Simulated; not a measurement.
# N2CH4, a composed functional: a self-consistent calculation at fixed positions

Program: an electronic-structure code (development build), plane waves with its own PAW datasets. The system is an isolated atom, molecule or cluster in a periodic box.

## Input

Lengths are in Å, energies in eV and positions fractional. Keys for the starting density, mixing and convergence are left out.

```yaml
crystal:
  lattice:
    - [12.631342, 0.0, 0.0]
    - [0.0, 13.04064, 0.0]
    - [0.0, 0.0, 11.871691]
  atoms:
    - { symbol: "N", position: [0.532732634, 0.608833082, 0.534347818], spin: 2.0 }
    - { symbol: "N", position: [0.530168697, 0.540473309, 0.446354543] }
    - { symbol: C, position: [0.472776863, 0.44627157, 0.49644843] }
    - { symbol: H, position: [0.605649566, 0.517843353, 0.428113576] }
    - { symbol: H, position: [0.394350434, 0.467331617, 0.527472175] }
    - { symbol: H, position: [0.464381408, 0.391166918, 0.440805324] }
    - { symbol: H, position: [0.518260549, 0.43056464, 0.571886424] }
kpoints:
  mp_grid: { grid: [1, 1, 1], shift: [0.0, 0.0, 0.0] }
magnetization:
  spin_polarized: true
scf:
  occupations: { method: fermi_dirac }
hamiltonian:
  pseudopotentials: { kind: paw }
  xc: { exchange: { slater: 0.45, rpbe: 0.55 }, correlation: lyp }
basis:
  ecutwfc: 420
```

## Result

- Free energy: -1059.7520 eV per cell, -151.3931 eV per atom (its zero depends on the PAW datasets)
- Energy extrapolated to zero smearing: -1059.7479 eV per cell
- Valence electrons: 18
- k-points at the start of the run: 1
- Spin: collinear
- Total spin moment of the cell: about 2.0 μB

Electrons near each atom are the smooth valence density's integral over a sphere (radii in Å: N 1.02, C 1.06, H 0.66). The spheres may overlap, only waves up to 11 Å⁻¹ are summed, and the values aren't ionic charges. The spin moments are the program's own, from other spheres that don't overlap.

| Atom | Electrons | Spin moment, μB |
|---|---|---|
| N 1 | 4.75 | 0.78 |
| N 2 | 5.45 | 0.06 |
| C 3 | 4.68 | 0.02 |
| H 4 | 0.94 | 0.03 |
| H 5 | 0.87 | 0.00 |
| H 6 | 1.02 | 0.00 |
| H 7 | 0.88 | 0.00 |

Long-wave Fourier components of the smooth valence density, as its integral over the cell times exp(-iG·r), in electrons:

| h k l | d, Å | Re | Im |
|---|---|---|---|
| 0 1 0 | 13.041 | -15.7 | 2.13 |
| 1 0 0 | 12.631 | -16.9 | 1.11 |
| 0 0 1 | 11.872 | -16.8 | -0.76 |
| 1 1 0 | 9.073 | 13.3 | -2.94 |
| 1 -1 0 | 9.073 | 16.0 | 1.13 |
| 0 1 1 | 8.779 | 14.3 | -1.06 |
| 0 1 -1 | 8.779 | 14.8 | -2.87 |
| 1 0 1 | 8.651 | 16.0 | -0.27 |
| 1 0 -1 | 8.651 | 15.5 | -1.67 |
| 1 1 1 | 7.209 | -12.4 | 1.82 |
| 1 1 -1 | 7.209 | -12.4 | 3.50 |
| 1 -1 1 | 7.209 | -15.4 | -1.94 |
| 1 -1 -1 | 7.209 | -14.4 | -0.26 |
| 0 2 0 | 6.520 | 9.94 | -2.93 |

This state isn't known to be the ground state.
